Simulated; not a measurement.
# Ba4Tl4N2, a composed functional: a self-consistent calculation at fixed positions

Program: an electronic-structure code (development build), plane waves with its own PAW datasets. The cell is a known structure type with other elements put in, at an estimated volume. It was generated, and needn't be a real material.

## Input

Lengths are in Å, energies in eV and positions fractional. Keys for the starting density, mixing and convergence are left out.

```yaml
crystal:
  lattice:
    - [0.0, 0.0, 6.865]
    - [6.970347, -3.54702, 3.4325]
    - [6.970347, 3.54702, -3.4325]
  atoms:
    - { symbol: Ba, position: [0.29777, 0.06494, 0.66048] }
    - { symbol: Ba, position: [0.70223, 0.93506, 0.33952] }
    - { symbol: Ba, position: [0.20223, 0.66048, 0.06494] }
    - { symbol: Ba, position: [0.79777, 0.33952, 0.93506] }
    - { symbol: Tl, position: [0.29336, 0.81765, 0.40437] }
    - { symbol: Tl, position: [0.70664, 0.18235, 0.59563] }
    - { symbol: Tl, position: [0.20664, 0.40437, 0.81765] }
    - { symbol: Tl, position: [0.79336, 0.59563, 0.18235] }
    - { symbol: "N", position: [0.25, 0.5, 0.5] }
    - { symbol: "N", position: [0.75, 0.5, 0.5] }
kpoints:
  mp_grid: { grid: [4, 3, 3], shift: [0.5, 0.0, 0.0] }
magnetization:
  spin_polarized: false
scf:
  occupations: { method: fermi_dirac, width: 0.0373 }
  lower_state_search: "off"
hamiltonian:
  pseudopotentials: { kind: paw }
  xc: { exchange: r2scan, correlation: pbe }
basis:
  ecutwfc: 500
```

## Result

- Free energy: -70451.4279 eV per cell, -7045.1428 eV per atom (its zero depends on the PAW datasets)
- Energy extrapolated to zero smearing: -70451.4197 eV per cell
- Valence electrons: 102
- k-points at the start of the run: 12
- Spin: not polarised

Electrons near each atom are the smooth valence density's integral over a sphere (radii in Å: Ba 1.40, Tl 1.40, N 1.02). The spheres may overlap, only waves up to 11 Å⁻¹ are summed, and the values aren't ionic charges.

| Atom | Electrons |
|---|---|
| Ba 1 | 7.35 |
| Ba 2 | 7.35 |
| Ba 3 | 7.35 |
| Ba 4 | 7.35 |
| Tl 5 | 11.27 |
| Tl 6 | 11.27 |
| Tl 7 | 11.27 |
| Tl 8 | 11.27 |
| N 9 | 4.42 |
| N 10 | 4.42 |

Long-wave Fourier components of the smooth valence density, as its integral over the cell times exp(-iG·r), in electrons:

| h k l | d, Å | Re | Im |
|---|---|---|---|
| 0 1 1 | 6.970 | 12.8 | 0.00 |
| 0 0 1 | 6.322 | -12.9 | 0.00 |
| 0 1 0 | 6.322 | -12.9 | 0.00 |
| 1 0 -2 | 4.027 | -14.5 | 0.00 |
| 1 1 1 | 4.027 | -14.5 | 0.00 |
| 1 2 0 | 4.027 | 14.5 | 0.00 |
| 1 -1 -1 | 4.027 | 14.5 | 0.00 |
| 0 1 2 | 3.887 | -8.21 | 0.00 |
| 0 2 1 | 3.887 | -8.21 | 0.00 |
| 0 1 -1 | 3.547 | -34.4 | 0.00 |
| 0 2 2 | 3.485 | -38.6 | 0.00 |
| 2 1 -1 | 3.433 | 41.2 | 0.00 |
| 0 0 2 | 3.161 | 4.80 | 0.00 |
| 0 2 0 | 3.161 | 4.80 | 0.00 |

This state isn't known to be the ground state.
